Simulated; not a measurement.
# SrGeO3, a composed functional: a self-consistent calculation at fixed positions

Program: an electronic-structure code (development build), plane waves with its own PAW datasets. The cell is strained, with displaced atoms. It was generated, and needn't be a real material.

## Input

Lengths are in Å, energies in eV and positions fractional. Keys for the starting density, mixing and convergence are left out.

```yaml
crystal:
  lattice:
    - [3.733339, -0.061983, -0.052084]
    - [-0.061983, 3.658288, 0.116098]
    - [-0.052084, 0.116098, 3.774104]
  atoms:
    - { symbol: Sr, position: [0.004813, 0.058229, 0.015026] }
    - { symbol: Ge, position: [0.484079, 0.50181, 0.546697] }
    - { symbol: O, position: [0.040565, 0.483318, 0.44621] }
    - { symbol: O, position: [0.446462, 0.031082, 0.464537] }
    - { symbol: O, position: [0.539882, 0.470557, 0.001356] }
kpoints:
  mp_grid: { grid: [5, 5, 5], shift: [0.0, 0.5, 0.0] }
magnetization:
  spin_polarized: false
scf:
  occupations: { method: gaussian, width: 0.0162 }
  lower_state_search: "off"
hamiltonian:
  pseudopotentials: { kind: paw }
  xc: { exchange: rpbe, correlation: pbe }
basis:
  ecutwfc: 420
```

## Result

- Free energy: -9559.9412 eV per cell, -1911.9882 eV per atom (its zero depends on the PAW datasets)
- Energy extrapolated to zero smearing: -9559.9412 eV per cell
- Valence electrons: 42
- k-points at the start of the run: 63
- Spin: not polarised

Electrons near each atom are the smooth valence density's integral over a sphere (radii in Å: Sr 1.40, Ge 1.40, O 0.95). The spheres may overlap, only waves up to 11 Å⁻¹ are summed, and the values aren't ionic charges.

| Atom | Electrons |
|---|---|
| Sr 1 | 8.33 |
| Ge 2 | 15.24 |
| O 3 | 5.92 |
| O 4 | 5.88 |
| O 5 | 5.90 |

Long-wave Fourier components of the smooth valence density, as the integral over the cell of the density times exp(-iG·r), in electrons:

| h k l | d, Å | Re | Im |
|---|---|---|---|
| 0 0 1 | 3.768 | -8.87 | -0.33 |
| 1 0 0 | 3.731 | -9.35 | -2.94 |
| 0 1 0 | 3.652 | -10.0 | -4.40 |
| 0 1 1 | 2.707 | 7.65 | -3.60 |
| 1 0 -1 | 2.686 | 8.86 | 7.62 |
| 1 -1 0 | 2.653 | 8.83 | -0.10 |
| 1 0 1 | 2.617 | 7.84 | 0.71 |
| 1 1 0 | 2.568 | 8.15 | -0.92 |
| 0 1 -1 | 2.545 | 8.15 | 1.37 |
| 1 -1 -1 | 2.237 | 4.75 | -4.64 |
| 1 1 1 | 2.148 | 4.75 | 1.91 |
| 1 -1 1 | 2.107 | 3.75 | 2.80 |
| 1 1 -1 | 2.098 | 4.86 | -5.66 |
| 0 0 2 | 1.884 | 15.3 | -1.32 |

This state isn't known to be the ground state.
